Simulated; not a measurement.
# AuIn2, r2SCAN: a self-consistent calculation at fixed positions

Program: an electronic-structure code (development build), plane waves with its own PAW datasets. The cell is a known structure type with other elements put in, at an estimated volume. It was generated, and needn't be a real material.

## Input

Lengths are in Å, energies in eV and positions fractional. Keys for the starting density, mixing and convergence are left out.

```yaml
crystal:
  lattice:
    - [0.0, 3.267788, 3.267788]
    - [3.267788, 0.0, 3.267788]
    - [3.267788, 3.267788, 0.0]
  atoms:
    - { symbol: Au, position: [0.0, 0.0, 0.0] }
    - { symbol: In, position: [0.25, 0.25, 0.25] }
    - { symbol: In, position: [0.75, 0.75, 0.75] }
kpoints:
  mp_grid: { grid: [5, 5, 5], shift: [0.0, 0.0, 0.0] }
magnetization:
  spin_polarized: false
scf:
  occupations: { method: gaussian, width: 0.0103 }
  lower_state_search: "off"
hamiltonian:
  pseudopotentials: { kind: paw }
  xc: r2scan
basis:
  ecutwfc: 500
```

## Result

- Free energy: -24388.0629 eV per cell, -8129.3543 eV per atom (its zero depends on the PAW datasets)
- Energy extrapolated to zero smearing: -24388.0626 eV per cell
- Valence electrons: 45
- k-points at the start of the run: 10
- Spin: not polarised

Electrons near each atom are the smooth valence density's integral over a sphere (radii in Å: Au 1.40, In 1.40). The spheres may overlap, only waves up to 11 Å⁻¹ are summed, and the values aren't ionic charges.

| Atom | Electrons |
|---|---|
| Au 1 | 18.00 |
| In 2 | 11.45 |
| In 3 | 11.45 |

Long-wave Fourier components of the smooth valence density, as its integral over the cell times exp(-iG·r), in electrons:

| h k l | d, Å | Re | Im |
|---|---|---|---|
| 0 0 1 | 3.773 | 13.9 | 0.00 |
| 0 1 0 | 3.773 | 13.9 | 0.00 |
| 1 0 0 | 3.773 | 13.9 | 0.00 |
| 1 1 1 | 3.773 | 13.9 | 0.00 |
| 0 1 1 | 3.268 | -3.61 | 0.00 |
| 1 0 1 | 3.268 | -3.61 | 0.00 |
| 1 1 0 | 3.268 | -3.61 | 0.00 |
| 0 1 -1 | 2.311 | 20.2 | 0.00 |
| 1 0 -1 | 2.311 | 20.2 | 0.00 |
| 1 1 2 | 2.311 | 20.2 | 0.00 |
| 1 2 1 | 2.311 | 20.2 | 0.00 |
| 1 -1 0 | 2.311 | 20.2 | 0.00 |
| 2 1 1 | 2.311 | 20.2 | 0.00 |
| 0 1 2 | 1.971 | 6.78 | 0.00 |

This state isn't known to be the ground state.
